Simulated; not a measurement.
# N6Cl4V2Se4, PBE: a self-consistent calculation at fixed positions

Program: an electronic-structure code (development build), plane waves with its own PAW datasets. The cell is a known structure type with other elements put in, at an estimated volume. It was generated, and needn't be a real material.

## Input

Lengths are in Å, energies in eV and positions fractional. Keys for the starting density, mixing and convergence are left out.

```yaml
crystal:
  lattice:
    - [5.863362, 0.0, 0.0]
    - [-0.941853, 7.077713, 0.0]
    - [-1.325614, -0.926705, 7.765778]
  atoms:
    - { symbol: "N", position: [0.9345, 0.078, 0.8591] }
    - { symbol: "N", position: [0.0655, 0.922, 0.1409] }
    - { symbol: "N", position: [0.3392, 0.3044, 0.8423] }
    - { symbol: "N", position: [0.6608, 0.6956, 0.1577] }
    - { symbol: Cl, position: [0.3741, 0.8763, 0.8243] }
    - { symbol: Cl, position: [0.6259, 0.1237, 0.1757] }
    - { symbol: V, position: [0.2422, 0.1502, 0.9846] }
    - { symbol: V, position: [0.7578, 0.8498, 0.0154] }
    - { symbol: Se, position: [0.2559, 0.3705, 0.6538] }
    - { symbol: Se, position: [0.7441, 0.6295, 0.3462] }
    - { symbol: "N", position: [0.9853, 0.266, 0.5792] }
    - { symbol: "N", position: [0.0147, 0.734, 0.4208] }
    - { symbol: Cl, position: [0.1966, 0.377, 0.2017] }
    - { symbol: Cl, position: [0.8034, 0.623, 0.7983] }
    - { symbol: Se, position: [0.8169, 0.1262, 0.6713] }
    - { symbol: Se, position: [0.1831, 0.8738, 0.3287] }
kpoints:
  mp_grid: { grid: [3, 3, 3], shift: [0.5, 0.0, 0.0] }
magnetization:
  spin_polarized: false
scf:
  occupations: { method: fermi_dirac }
  lower_state_search: "off"
hamiltonian:
  pseudopotentials: { kind: paw }
  xc: pbe
basis:
  ecutwfc: 420
```

## Result

- Free energy: -34321.4858 eV per cell, -2145.0929 eV per atom (its zero depends on the PAW datasets)
- Energy extrapolated to zero smearing: -34321.4525 eV per cell
- Valence electrons: 148
- k-points at the start of the run: 14
- Spin: not polarised

Electrons near each atom are the smooth valence density's integral over a sphere (radii in Å: N 1.02, Cl 1.28, V 1.40, Se 1.40). The spheres may overlap, only waves up to 11 Å⁻¹ are summed, and the values aren't ionic charges.

| Atom | Electrons |
|---|---|
| N 1 | 5.16 |
| N 2 | 5.16 |
| N 3 | 5.18 |
| N 4 | 5.18 |
| Cl 5 | 6.20 |
| Cl 6 | 6.20 |
| V 7 | 12.84 |
| V 8 | 12.84 |
| Se 9 | 16.36 |
| Se 10 | 16.36 |
| N 11 | 5.39 |
| N 12 | 5.39 |
| Cl 13 | 6.20 |
| Cl 14 | 6.20 |
| Se 15 | 16.49 |
| Se 16 | 16.49 |

Long-wave Fourier components of the smooth valence density, as its integral over the cell times exp(-iG·r), in electrons:

| h k l | d, Å | Re | Im |
|---|---|---|---|
| 0 0 1 | 7.766 | 5.26 | 0.00 |
| 0 1 0 | 7.028 | 18.2 | 0.00 |
| 1 0 0 | 5.715 | 19.5 | 0.00 |
| 0 1 -1 | 5.548 | -15.5 | 0.00 |
| 1 0 -1 | 5.064 | -13.8 | 0.00 |
| 0 1 1 | 4.928 | 53.4 | 0.00 |
| 1 -1 0 | 4.801 | 33.8 | 0.00 |
| 1 0 1 | 4.249 | -7.69 | 0.00 |
| 1 -1 -1 | 4.222 | 48.1 | 0.00 |
| 1 1 0 | 4.140 | -15.1 | 0.00 |
| 1 1 -1 | 4.003 | -6.68 | 0.00 |
| 1 -1 1 | 3.959 | -15.7 | 0.00 |
| 0 0 2 | 3.883 | -16.8 | 0.00 |
| 0 1 -2 | 3.583 | 39.4 | 0.00 |

This state isn't known to be the ground state.
